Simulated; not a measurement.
# PrO6C3H3, a composed functional: a self-consistent calculation at fixed positions

Program: an electronic-structure code (development build), plane waves with its own PAW datasets. The cell is strained, with displaced atoms. It was generated, and needn't be a real material.

## Input

Lengths are in Å, energies in eV and positions fractional. Keys for the starting density, mixing and convergence are left out.

```yaml
crystal:
  lattice:
    - [5.331325, 3.049074, 1.545569]
    - [-5.241495, 2.972421, 1.367414]
    - [-0.021469, -5.966875, 1.333242]
  atoms:
    - { symbol: Pr, position: [0.470776, 0.4633, 0.463478] }
    - { symbol: O, position: [0.372794, 0.365939, 0.766079] }
    - { symbol: O, position: [0.763857, 0.36787, 0.371741] }
    - { symbol: O, position: [0.369039, 0.766552, 0.361007] }
    - { symbol: O, position: [0.074783, 0.07183, 0.823881] }
    - { symbol: O, position: [0.795018, 0.06713, 0.056343] }
    - { symbol: O, position: [0.058387, 0.802986, 0.069892] }
    - { symbol: C, position: [0.0771, 0.088421, 0.6006] }
    - { symbol: C, position: [0.619207, 0.073229, 0.09205] }
    - { symbol: C, position: [0.09763, 0.662561, 0.118902] }
    - { symbol: H, position: [0.869877, 0.881194, 0.365609] }
    - { symbol: H, position: [0.349816, 0.87321, 0.854526] }
    - { symbol: H, position: [0.855798, 0.344331, 0.871039] }
kpoints:
  mp_grid: { grid: [5, 5, 5], shift: [0.5, 0.0, 0.0] }
magnetization:
  spin_polarized: false
scf:
  occupations: { method: methfessel_paxton, width: 0.246 }
  lower_state_search: "off"
hamiltonian:
  pseudopotentials: { kind: paw }
  xc: { exchange: { rpw86: 0.62, slater: 0.38 }, correlation: lyp }
basis:
  ecutwfc: 420
```

## Result

- Free energy: -11046.2979 eV per cell, -849.7152 eV per atom (its zero depends on the PAW datasets)
- Energy extrapolated to zero smearing: -11046.2710 eV per cell
- Valence electrons: 64
- k-points at the start of the run: 63
- Spin: not polarised

Electrons near each atom are the smooth valence density's integral over a sphere (radii in Å: Pr 1.40, O 0.95, C 1.06, H 0.66). The spheres may overlap, only waves up to 11 Å⁻¹ are summed, and the values aren't ionic charges.

| Atom | Electrons |
|---|---|
| Pr 1 | 10.28 |
| O 2 | 5.87 |
| O 3 | 5.87 |
| O 4 | 5.89 |
| O 5 | 5.75 |
| O 6 | 5.98 |
| O 7 | 6.22 |
| C 8 | 5.03 |
| C 9 | 5.47 |
| C 10 | 6.02 |
| H 11 | 1.10 |
| H 12 | 0.89 |
| H 13 | 0.75 |

Long-wave Fourier components of the smooth valence density, as its integral over the cell times exp(-iG·r), in electrons:

| h k l | d, Å | Re | Im |
|---|---|---|---|
| 1 -1 0 | 5.284 | 6.96 | -0.95 |
| 1 0 -1 | 5.238 | 7.43 | 0.16 |
| 0 1 -1 | 5.176 | 6.90 | 0.61 |
| 1 0 0 | 3.913 | -0.18 | -3.28 |
| 0 1 0 | 3.821 | 1.15 | -3.54 |
| 0 0 1 | 3.798 | 0.65 | -4.55 |
| 1 1 -1 | 3.124 | -6.10 | 15.6 |
| 1 -1 1 | 3.119 | -5.78 | 15.3 |
| 2 -1 -1 | 3.054 | -7.19 | -2.58 |
| 1 -1 -1 | 3.050 | -4.94 | -14.7 |
| 1 -2 1 | 3.017 | -8.50 | 1.46 |
| 1 1 -2 | 2.991 | -8.57 | -0.33 |
| 2 -1 0 | 2.735 | -2.39 | -12.9 |
| 2 0 -1 | 2.730 | -2.01 | -11.7 |

This state isn't known to be the ground state.
